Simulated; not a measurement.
# Co2Ge2Se8Cd2, r2SCAN: a self-consistent calculation at fixed positions

Program: an electronic-structure code (development build), plane waves with its own PAW datasets. The cell is a known structure type with other elements put in, at an estimated volume. It was generated, and needn't be a real material.

## Input

Lengths are in Å, energies in eV and positions fractional. Keys for the starting density, mixing and convergence are left out.

```yaml
crystal:
  lattice:
    - [-10.276534, 0.0, 0.0]
    - [0.0, -5.078534, 3.189286]
    - [0.0, 5.078534, 3.189286]
  atoms:
    - { symbol: Co, position: [0.5, 0.64195, 0.64195] }
    - { symbol: Co, position: [0.0, 0.64195, 0.64195] }
    - { symbol: Ge, position: [0.25, 0.93498, 0.37542] }
    - { symbol: Ge, position: [0.75, 0.37542, 0.93498] }
    - { symbol: Se, position: [0.25, 0.33542, 0.46238] }
    - { symbol: Se, position: [0.75, 0.46238, 0.33542] }
    - { symbol: Se, position: [0.42509, 0.71081, 0.17155] }
    - { symbol: Se, position: [0.57491, 0.17155, 0.71081] }
    - { symbol: Se, position: [0.07491, 0.71081, 0.17155] }
    - { symbol: Se, position: [0.92509, 0.17155, 0.71081] }
    - { symbol: Se, position: [0.75, 0.75185, 0.92877] }
    - { symbol: Se, position: [0.25, 0.92877, 0.75185] }
    - { symbol: Cd, position: [0.25, 0.3709, 0.03446] }
    - { symbol: Cd, position: [0.75, 0.03446, 0.3709] }
kpoints:
  mp_grid: { grid: [2, 4, 4], shift: [0.5, 0.0, 0.0] }
magnetization:
  spin_polarized: false
scf:
  occupations: { method: fermi_dirac, width: 0.0244 }
  lower_state_search: "off"
hamiltonian:
  pseudopotentials: { kind: paw }
  xc: r2scan
basis:
  ecutwfc: 500
```

## Result

- Free energy: -79226.6376 eV per cell, -5659.0455 eV per atom (its zero depends on the PAW datasets)
- Energy extrapolated to zero smearing: -79226.6152 eV per cell
- Valence electrons: 230
- k-points at the start of the run: 7
- Spin: not polarised

Electrons near each atom are the smooth valence density's integral over a sphere (radii in Å: Co 1.39, Ge 1.40, Se 1.40, Cd 1.40). The spheres may overlap, only waves up to 11 Å⁻¹ are summed, and the values aren't ionic charges.

| Atom | Electrons |
|---|---|
| Co 1 | 15.74 |
| Co 2 | 15.74 |
| Ge 3 | 13.56 |
| Ge 4 | 13.56 |
| Se 5 | 15.15 |
| Se 6 | 15.15 |
| Se 7 | 15.12 |
| Se 8 | 15.12 |
| Se 9 | 15.12 |
| Se 10 | 15.12 |
| Se 11 | 15.16 |
| Se 12 | 15.16 |
| Cd 13 | 18.89 |
| Cd 14 | 18.89 |

Long-wave Fourier components of the smooth valence density, as its integral over the cell times exp(-iG·r), in electrons:

| h k l | d, Å | Re | Im |
|---|---|---|---|
| 0 0 1 | 5.402 | -13.2 | 10.9 |
| 0 1 0 | 5.402 | -13.2 | 10.9 |
| 2 0 0 | 5.138 | -50.6 | 0.00 |
| 0 1 -1 | 5.079 | -31.8 | 0.00 |
| 1 0 1 | 4.781 | -10.9 | 0.55 |
| 1 0 -1 | 4.781 | 10.9 | 0.55 |
| 1 1 0 | 4.781 | 10.9 | -0.55 |
| 1 -1 0 | 4.781 | -10.9 | -0.55 |
| 1 1 -1 | 4.553 | -18.6 | 0.00 |
| 1 -1 1 | 4.553 | 18.6 | 0.00 |
| 2 0 1 | 3.723 | -13.4 | 36.0 |
| 2 0 -1 | 3.723 | -13.4 | -36.0 |
| 2 1 0 | 3.723 | -13.4 | 36.0 |
| 2 -1 0 | 3.723 | -13.4 | -36.0 |

This state isn't known to be the ground state.
